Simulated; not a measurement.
# Ge2I4, Hartree-Fock: a self-consistent calculation at fixed positions

Program: an electronic-structure code (development build), plane waves with its own PAW datasets. The cell is strained, with displaced atoms. It was generated, and needn't be a real material.

## Input

Lengths are in Å, energies in eV and positions fractional. Keys for the starting density, mixing and convergence are left out.

```yaml
crystal:
  lattice:
    - [6.225307, 3.661532, -0.237492]
    - [-2.081391, 3.672426, -0.036259]
    - [-0.162984, -0.16192, 6.529752]
  atoms:
    - { symbol: Ge, position: [0.013492, 0.979154, 0.023523] }
    - { symbol: Ge, position: [0.518117, 0.47306, 0.007418] }
    - { symbol: I, position: [0.169699, 0.504592, 0.214045] }
    - { symbol: I, position: [0.672579, 0.990031, 0.240979] }
    - { symbol: I, position: [0.179499, 0.489126, 0.759462] }
    - { symbol: I, position: [0.672042, 0.019766, 0.742574] }
kpoints:
  mp_grid: { grid: [2, 3, 2], shift: [0, 0, 0] }
magnetization:
  spin_polarized: false
scf:
  occupations: { method: fermi_dirac }
hamiltonian:
  pseudopotentials: { kind: paw }
  xc: hf
basis:
  ecutwfc: 420
```

## Result

The hybrid ran on the mesh above. Its free energy and density were then corrected to a 3×4×3 mesh, by adding the change that a PBE run showed between the two meshes.

- Free energy: -38309.8066 eV per cell, -6384.9678 eV per atom (its zero depends on the PAW datasets)
- Valence electrons: 96
- k-points at the start of the run: 8
- Spin: not polarised

Electrons near each atom are the smooth valence density's integral over a sphere (radii in Å: Ge 1.40, I 1.40). The spheres may overlap, only waves up to 11 Å⁻¹ are summed, and the values aren't ionic charges.

| Atom | Electrons |
|---|---|
| Ge 1 | 12.53 |
| Ge 2 | 12.48 |
| I 3 | 15.30 |
| I 4 | 15.22 |
| I 5 | 15.24 |
| I 6 | 15.21 |

Long-wave Fourier components of the smooth valence density, as its integral over the cell times exp(-iG·r), in electrons:

| h k l | d, Å | Re | Im |
|---|---|---|---|
| 1 0 0 | 7.209 | -0.37 | 0.19 |
| 0 0 1 | 6.518 | 29.1 | -1.84 |
| 1 0 -1 | 5.004 | 1.03 | -1.14 |
| 1 0 1 | 4.682 | 2.27 | -4.60 |
| 0 1 0 | 4.220 | -0.04 | -1.72 |
| 1 1 0 | 3.666 | -0.53 | 43.0 |
| 1 -1 0 | 3.618 | -1.62 | 36.2 |
| 2 0 0 | 3.605 | -6.22 | -42.4 |
| 0 1 -1 | 3.570 | -6.56 | 1.05 |
| 0 1 1 | 3.516 | 0.26 | -1.55 |
| 1 1 -1 | 3.264 | 19.0 | 4.45 |
| 0 0 2 | 3.259 | -22.7 | -9.44 |
| 2 0 -1 | 3.247 | 18.5 | -3.56 |
| 1 -1 -1 | 3.189 | 18.0 | 0.35 |

This state isn't known to be the ground state.
